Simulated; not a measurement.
# F6NaYCs2, r2SCAN: a self-consistent calculation at fixed positions

Program: an electronic-structure code (development build), plane waves with its own PAW datasets. The cell is a known structure type with other elements put in, then strained and with its atoms displaced. It was generated, and needn't be a real material.

## Input

Lengths are in Å, energies in eV and positions fractional. Keys for the starting density, mixing and convergence are left out.

```yaml
crystal:
  lattice:
    - [-0.024127, 4.465847, 4.357597]
    - [4.391521, 0.007414, 4.326056]
    - [4.381929, 4.424714, 0.017006]
  atoms:
    - { symbol: F, position: [0.747607, 0.249293, 0.245735] }
    - { symbol: F, position: [0.238559, 0.76379, 0.233962] }
    - { symbol: F, position: [0.236806, 0.753524, 0.761532] }
    - { symbol: F, position: [0.770238, 0.251243, 0.747147] }
    - { symbol: F, position: [0.231607, 0.249942, 0.7761] }
    - { symbol: F, position: [0.758336, 0.75978, 0.228701] }
    - { symbol: Na, position: [0.498849, 0.501066, 0.501799] }
    - { symbol: "Y", position: [0.000927, 0.995075, 0.992262] }
    - { symbol: Cs, position: [0.249802, 0.24156, 0.266033] }
    - { symbol: Cs, position: [0.740794, 0.756907, 0.75174] }
kpoints:
  mp_grid: { grid: [4, 4, 4], shift: [0.5, 0.0, 0.5] }
magnetization:
  spin_polarized: false
scf:
  occupations: { method: gaussian, width: 0.1581 }
  lower_state_search: "off"
hamiltonian:
  pseudopotentials: { kind: paw }
  xc: r2scan
basis:
  ecutwfc: 500
```

## Result

- Free energy: -21597.0031 eV per cell, -2159.7003 eV per atom (its zero depends on the PAW datasets)
- Energy extrapolated to zero smearing: -21597.0031 eV per cell
- Valence electrons: 80
- k-points at the start of the run: 32
- Spin: not polarised

Electrons near each atom are the smooth valence density's integral over a sphere (radii in Å: F 0.96, Na 1.40, Y 1.40, Cs 1.40). The spheres may overlap, only waves up to 11 Å⁻¹ are summed, and the values aren't ionic charges.

| Atom | Electrons |
|---|---|
| F 1 | 6.75 |
| F 2 | 6.76 |
| F 3 | 6.77 |
| F 4 | 6.77 |
| F 5 | 6.77 |
| F 6 | 6.78 |
| Na 7 | 8.48 |
| Y 8 | 9.29 |
| Cs 9 | 6.72 |
| Cs 10 | 6.72 |

Long-wave Fourier components of the smooth valence density, as the integral over the cell of the density times exp(-iG·r), in electrons:

| h k l | d, Å | Re | Im |
|---|---|---|---|
| 1 0 0 | 5.107 | 2.64 | -0.08 |
| 1 1 1 | 5.070 | 1.63 | 0.60 |
| 0 1 0 | 5.058 | 1.74 | 0.22 |
| 0 0 1 | 5.044 | 2.70 | 0.46 |
| 1 0 1 | 4.441 | 17.4 | 0.70 |
| 0 1 1 | 4.399 | 17.2 | 0.95 |
| 1 1 0 | 4.333 | 17.3 | -0.62 |
| 1 -1 0 | 3.137 | 7.55 | -0.12 |
| 2 1 1 | 3.119 | 7.60 | 1.44 |
| 1 1 2 | 3.114 | 7.26 | -0.73 |
| 1 0 -1 | 3.092 | 7.56 | -1.95 |
| 0 1 -1 | 3.084 | 7.47 | 1.84 |
| 1 2 1 | 3.082 | 7.16 | 0.05 |
| 2 0 1 | 2.684 | -3.34 | 0.18 |

This state isn't known to be the ground state.
